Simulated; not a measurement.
# Ti2N2Br2, a composed functional: a self-consistent calculation at fixed positions

Program: an electronic-structure code (development build), plane waves with its own PAW datasets. The cell matches entry 1537489 of the Crystallography Open Database, at 0.974 times its volume per atom.

## Input

Lengths are in Å, energies in eV and positions fractional. Keys for the starting density, mixing and convergence are left out.

```yaml
crystal:
  lattice:
    - [3.89285, 0.0, 0.0]
    - [0.0, 3.319876, 0.0]
    - [0.0, 0.0, 8.259543]
  atoms:
    - { symbol: Ti, position: [0.0, 0.5, 0.08], spin: 1.0 }
    - { symbol: Ti, position: [0.5, 0.0, 0.92], spin: 1.0 }
    - { symbol: "N", position: [0.0, 0.0, 0.95], spin: 0.0 }
    - { symbol: "N", position: [0.5, 0.5, 0.05], spin: 0.0 }
    - { symbol: Br, position: [0.0, 0.0, 0.33], spin: 0.0 }
    - { symbol: Br, position: [0.5, 0.5, 0.67], spin: 0.0 }
kpoints:
  mp_grid: { grid: [3, 3, 1], shift: [0, 0, 0] }
magnetization:
  spin_polarized: true
scf:
  occupations: { method: methfessel_paxton, width: 0.29 }
hamiltonian:
  pseudopotentials: { kind: paw }
  xc: { exchange: pbe, correlation: pbe, exx: { coeff: 0.214 } }
basis:
  ecutwfc: 420
```

## Result

The hybrid ran on the mesh above. Its free energy and density were then corrected to a 5×5×2 mesh, by adding the change that a PBE run showed between the two meshes.

- Free energy: -11344.5602 eV per cell, -1890.7600 eV per atom (its zero depends on the PAW datasets)
- Valence electrons: 48
- k-points at the start of the run: 4
- Spin: collinear, with every site's spin moment under 0.01 μB

Electrons near each atom are the smooth valence density's integral over a sphere (radii in Å: Ti 1.40, N 1.02, Br 1.40). The spheres may overlap, only waves up to 11 Å⁻¹ are summed, and the values aren't ionic charges.

| Atom | Electrons |
|---|---|
| Ti 1 | 11.70 |
| Ti 2 | 11.70 |
| N 3 | 5.11 |
| N 4 | 5.11 |
| Br 5 | 6.11 |
| Br 6 | 6.11 |

Long-wave Fourier components of the smooth valence density, as its integral over the cell times exp(-iG·r), in electrons:

| h k l | d, Å | Re | Im |
|---|---|---|---|
| 0 0 1 | 8.259 | 22.2 | 0.00 |
| 0 0 2 | 4.130 | 11.3 | 0.00 |
| 1 0 1 | 3.521 | 0.00 | -11.7 |
| 1 0 -1 | 3.521 | 0.00 | 11.7 |
| 0 1 1 | 3.080 | 0.00 | 3.88 |
| 0 1 -1 | 3.080 | 0.00 | -3.88 |
| 1 0 2 | 2.833 | 0.00 | -3.46 |
| 1 0 -2 | 2.833 | 0.00 | 3.46 |
| 0 0 3 | 2.753 | 9.63 | 0.00 |
| 0 1 2 | 2.587 | 0.00 | 17.6 |
| 0 1 -2 | 2.587 | 0.00 | -17.6 |
| 1 1 0 | 2.526 | -2.52 | 0.00 |
| 1 -1 0 | 2.526 | -2.52 | 0.00 |
| 1 1 1 | 2.416 | -6.55 | 0.00 |

This state isn't known to be the ground state.
